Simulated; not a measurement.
# Bi4MnS7, r2SCAN: a self-consistent calculation at fixed positions

Program: an electronic-structure code (development build), plane waves with its own PAW datasets. The cell is strained, with displaced atoms. It was generated, and needn't be a real material.

## Input

Lengths are in Å, energies in eV and positions fractional. Keys for the starting density, mixing and convergence are left out.

```yaml
crystal:
  lattice:
    - [-0.002395, 3.987875, 0.00011]
    - [6.536862, -1.997834, -0.060966]
    - [3.157336, -0.002135, -11.73834]
  atoms:
    - { symbol: Bi, position: [0.118645, 0.226787, 0.082953] }
    - { symbol: Bi, position: [0.939314, 0.780545, 0.908053] }
    - { symbol: Bi, position: [0.350654, 0.645075, 0.354592] }
    - { symbol: Bi, position: [0.646781, 0.377197, 0.64867] }
    - { symbol: Mn, position: [0.876773, 0.002986, 0.499787] }
    - { symbol: S, position: [0.936436, 0.952711, 0.324422] }
    - { symbol: S, position: [0.034817, 0.074755, 0.700514] }
    - { symbol: S, position: [0.264969, 0.497606, 0.836266] }
    - { symbol: S, position: [0.729076, 0.486096, 0.150724] }
    - { symbol: S, position: [0.430447, 0.725209, 0.540408] }
    - { symbol: S, position: [0.625638, 0.271673, 0.478096] }
    - { symbol: S, position: [0.529744, 0.007532, 0.017234] }
kpoints:
  mp_grid: { grid: [5, 3, 2], shift: [0.5, 0.0, 0.5] }
magnetization:
  spin_polarized: false
scf:
  occupations: { method: fermi_dirac, width: 0.0154 }
  lower_state_search: "off"
hamiltonian:
  pseudopotentials: { kind: paw }
  xc: r2scan
basis:
  ecutwfc: 500
```

## Result

- Free energy: -59890.1953 eV per cell, -4990.8496 eV per atom (its zero depends on the PAW datasets)
- Energy extrapolated to zero smearing: -59890.1914 eV per cell
- Valence electrons: 117
- k-points at the start of the run: 15
- Spin: not polarised

Electrons near each atom are the smooth valence density's integral over a sphere (radii in Å: Bi 1.40, Mn 1.40, S 1.32). The spheres may overlap, only waves up to 11 Å⁻¹ are summed, and the values aren't ionic charges.

| Atom | Electrons |
|---|---|
| Bi 1 | 12.58 |
| Bi 2 | 12.52 |
| Bi 3 | 12.68 |
| Bi 4 | 12.78 |
| Mn 5 | 14.61 |
| S 6 | 5.34 |
| S 7 | 5.30 |
| S 8 | 5.13 |
| S 9 | 5.16 |
| S 10 | 5.53 |
| S 11 | 5.47 |
| S 12 | 5.28 |

Long-wave Fourier components of the smooth valence density, as its integral over the cell times exp(-iG·r), in electrons:

| h k l | d, Å | Re | Im |
|---|---|---|---|
| 0 0 1 | 11.708 | -10.9 | 1.46 |
| 0 1 0 | 6.295 | 3.83 | -0.80 |
| 0 1 1 | 6.295 | 0.52 | -3.07 |
| 0 0 2 | 5.854 | 20.7 | -0.58 |
| 0 1 -1 | 5.011 | -5.85 | 0.19 |
| 0 1 2 | 5.011 | -15.6 | 1.32 |
| 0 0 3 | 3.903 | 1.73 | -3.45 |
| 0 1 -2 | 3.807 | 47.5 | -2.71 |
| 0 1 3 | 3.807 | -25.2 | -1.57 |
| 1 -1 0 | 3.803 | 17.8 | 8.37 |
| 1 0 0 | 3.800 | 9.38 | 7.64 |
| 1 -1 -1 | 3.707 | -12.4 | -11.5 |
| 1 0 1 | 3.704 | 2.42 | -9.57 |
| 1 -1 1 | 3.534 | 16.0 | -9.23 |

This state isn't known to be the ground state.
